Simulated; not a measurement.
# In4Si4O14, PBE: a self-consistent calculation at fixed positions

Program: an electronic-structure code (development build), plane waves with its own PAW datasets. The cell is a slab in vacuum. It was generated, and needn't be a real material.

## Input

Lengths are in Å, energies in eV and positions fractional. Keys for the starting density, mixing and convergence are left out.

```yaml
crystal:
  lattice:
    - [5.611411, 0.0, 0.0]
    - [-0.737555, 7.596269, 0.0]
    - [0.0, 0.0, 22.73789841]
  atoms:
    - { symbol: In, position: [0.479236, 0.10475, 0.48681334] }
    - { symbol: In, position: [0.687707, 0.56929, 0.62107169] }
    - { symbol: In, position: [0.741542, 0.412092, 0.39961772] }
    - { symbol: In, position: [0.945591, 0.892245, 0.5372373] }
    - { symbol: Si, position: [0.407105, 0.668919, 0.4950691] }
    - { symbol: Si, position: [0.595989, 0.112291, 0.62617478] }
    - { symbol: Si, position: [0.812467, 0.864548, 0.39597456] }
    - { symbol: Si, position: [0.000788, 0.333181, 0.53331404] }
    - { symbol: O, position: [0.018439, 0.021991, 0.37382523] }
    - { symbol: O, position: [0.207894, 0.487862, 0.51372625] }
    - { symbol: O, position: [0.483141, 0.593108, 0.43005191] }
    - { symbol: O, position: [0.67326, 0.069155, 0.5596722] }
    - { symbol: O, position: [0.744354, 0.919987, 0.4579276] }
    - { symbol: O, position: [0.951936, 0.390151, 0.59133593] }
    - { symbol: O, position: [0.44539, 0.212579, 0.40580241] }
    - { symbol: O, position: [0.639719, 0.665623, 0.53904948] }
    - { symbol: O, position: [0.946973, 0.692497, 0.39100486] }
    - { symbol: O, position: [0.137089, 0.151674, 0.52541842] }
    - { symbol: O, position: [0.764364, 0.315631, 0.48280642] }
    - { symbol: O, position: [0.974802, 0.779979, 0.6187563] }
    - { symbol: O, position: [0.265329, 0.826878, 0.49786831] }
    - { symbol: O, position: [0.465775, 0.309386, 0.62313245] }
kpoints:
  mp_grid: { grid: [3, 3, 1], shift: [0.5, 0.5, 0.0] }
magnetization:
  spin_polarized: false
scf:
  occupations: { method: cold, width: 0.0418 }
  lower_state_search: "off"
hamiltonian:
  pseudopotentials: { kind: paw }
  xc: pbe
efield:
  axis: 3
  dipole_correction: true
basis:
  ecutwfc: 420
```

## Result

- Free energy: -32873.4214 eV per cell, -1494.2464 eV per atom (its zero depends on the PAW datasets)
- Energy extrapolated to zero smearing: -32873.4208 eV per cell
- Valence electrons: 152
- k-points at the start of the run: 5
- Spin: not polarised

Electrons near each atom are the smooth valence density's integral over a sphere (radii in Å: In 1.40, Si 1.40, O 0.95). The spheres may overlap, only waves up to 11 Å⁻¹ are summed, and the values aren't ionic charges.

| Atom | Electrons |
|---|---|
| In 1 | 11.72 |
| In 2 | 11.42 |
| In 3 | 11.38 |
| In 4 | 11.65 |
| Si 5 | 7.16 |
| Si 6 | 4.50 |
| Si 7 | 6.53 |
| Si 8 | 7.72 |
| O 9 | 5.54 |
| O 10 | 5.86 |
| O 11 | 5.70 |
| O 12 | 5.88 |
| O 13 | 5.91 |
| O 14 | 5.93 |
| O 15 | 5.51 |
| O 16 | 5.84 |
| O 17 | 5.69 |
| O 18 | 5.82 |
| O 19 | 5.80 |
| O 20 | 5.52 |
| O 21 | 5.93 |
| O 22 | 5.60 |

Long-wave Fourier components of the smooth valence density, as its integral over the cell times exp(-iG·r), in electrons:

| h k l | d, Å | Re | Im |
|---|---|---|---|
| 0 0 1 | 22.738 | -132 | 4.64 |
| 0 0 2 | 11.369 | 83.1 | -6.20 |
| 0 1 0 | 7.596 | -0.62 | -1.99 |
| 0 0 3 | 7.579 | -28.9 | 4.42 |
| 0 1 1 | 7.205 | -4.15 | -2.66 |
| 0 1 -1 | 7.205 | -0.14 | 6.30 |
| 0 1 2 | 6.316 | 12.6 | 3.60 |
| 0 1 -2 | 6.316 | 5.75 | -6.30 |
| 0 0 4 | 5.684 | -7.42 | -1.98 |
| 1 0 0 | 5.585 | -1.38 | 29.7 |
| 1 0 1 | 5.424 | -0.17 | -24.2 |
| 1 0 -1 | 5.424 | 4.33 | -22.5 |
| 0 1 3 | 5.365 | -21.0 | 0.38 |
| 0 1 -3 | 5.365 | -13.4 | 0.99 |

This state isn't known to be the ground state.
